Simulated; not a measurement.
# Cs2Sm2Zn2Se6, PBE: a self-consistent calculation at fixed positions

Program: an electronic-structure code (development build), plane waves with its own PAW datasets. The cell is a known structure type with other elements put in, then strained and with its atoms displaced. It was generated, and needn't be a real material.

## Input

Lengths are in Å, energies in eV and positions fractional. Keys for the starting density, mixing and convergence are left out.

```yaml
crystal:
  lattice:
    - [4.195911, 0.05507, -0.030862]
    - [1.993817, -7.88765, 0.014778]
    - [0.081507, 0.042191, -10.993567]
  atoms:
    - { symbol: Cs, position: [0.713968, 0.552121, 0.772189] }
    - { symbol: Cs, position: [0.31953, 0.486686, 0.263051] }
    - { symbol: Sm, position: [0.088807, 0.01472, 0.023023] }
    - { symbol: Sm, position: [0.943473, 0.979413, 0.511609] }
    - { symbol: Zn, position: [0.542014, 0.055704, 0.74218] }
    - { symbol: Zn, position: [0.579445, 0.892058, 0.251965] }
    - { symbol: Se, position: [0.385824, 0.258613, 0.939699] }
    - { symbol: Se, position: [0.609429, 0.778826, 0.471961] }
    - { symbol: Se, position: [0.638046, 0.814595, 0.04177] }
    - { symbol: Se, position: [0.410991, 0.247814, 0.596112] }
    - { symbol: Se, position: [0.026053, 0.920519, 0.759137] }
    - { symbol: Se, position: [0.904039, 0.11759, 0.236617] }
kpoints:
  mp_grid: { grid: [5, 3, 2], shift: [0.0, 0.0, 0.5] }
magnetization:
  spin_polarized: false
scf:
  occupations: { method: fermi_dirac }
  lower_state_search: "off"
hamiltonian:
  pseudopotentials: { kind: paw }
  xc: pbe
basis:
  ecutwfc: 420
```

## Result

- Free energy: -67286.6486 eV per cell, -5607.2207 eV per atom (its zero depends on the PAW datasets)
- Energy extrapolated to zero smearing: -67285.8485 eV per cell
- Valence electrons: 170
- k-points at the start of the run: 15
- Spin: not polarised

Electrons near each atom are the smooth valence density's integral over a sphere (radii in Å: Cs 1.40, Sm 1.40, Zn 1.40, Se 1.40). The spheres may overlap, only waves up to 11 Å⁻¹ are summed, and the values aren't ionic charges.

| Atom | Electrons |
|---|---|
| Cs 1 | 6.71 |
| Cs 2 | 6.68 |
| Sm 3 | 13.95 |
| Sm 4 | 13.85 |
| Zn 5 | 11.81 |
| Zn 6 | 11.20 |
| Se 7 | 15.00 |
| Se 8 | 15.23 |
| Se 9 | 15.24 |
| Se 10 | 15.11 |
| Se 11 | 15.38 |
| Se 12 | 15.14 |

Long-wave Fourier components of the smooth valence density, as the integral over the cell of the density times exp(-iG·r), in electrons:

| h k l | d, Å | Re | Im |
|---|---|---|---|
| 0 0 1 | 10.992 | 3.21 | 6.80 |
| 0 1 0 | 7.913 | 65.6 | 0.92 |
| 0 1 -1 | 6.445 | -7.75 | -6.64 |
| 0 1 1 | 6.400 | 13.2 | -4.72 |
| 0 0 2 | 5.496 | 4.94 | -10.1 |
| 0 1 -2 | 4.530 | 5.54 | 18.3 |
| 0 1 2 | 4.499 | -4.41 | -3.47 |
| 1 0 0 | 4.081 | -16.8 | 13.3 |
| 1 1 0 | 4.029 | -9.80 | 13.4 |
| 0 2 0 | 3.957 | 0.57 | 14.7 |
| 1 0 1 | 3.846 | 15.3 | -13.0 |
| 1 0 -1 | 3.806 | -9.65 | -4.72 |
| 1 1 1 | 3.797 | -20.3 | -10.8 |
| 1 1 -1 | 3.768 | 15.0 | -4.07 |

This state isn't known to be the ground state. Spin polarisation was switched off, and a magnetic state may lie much lower.
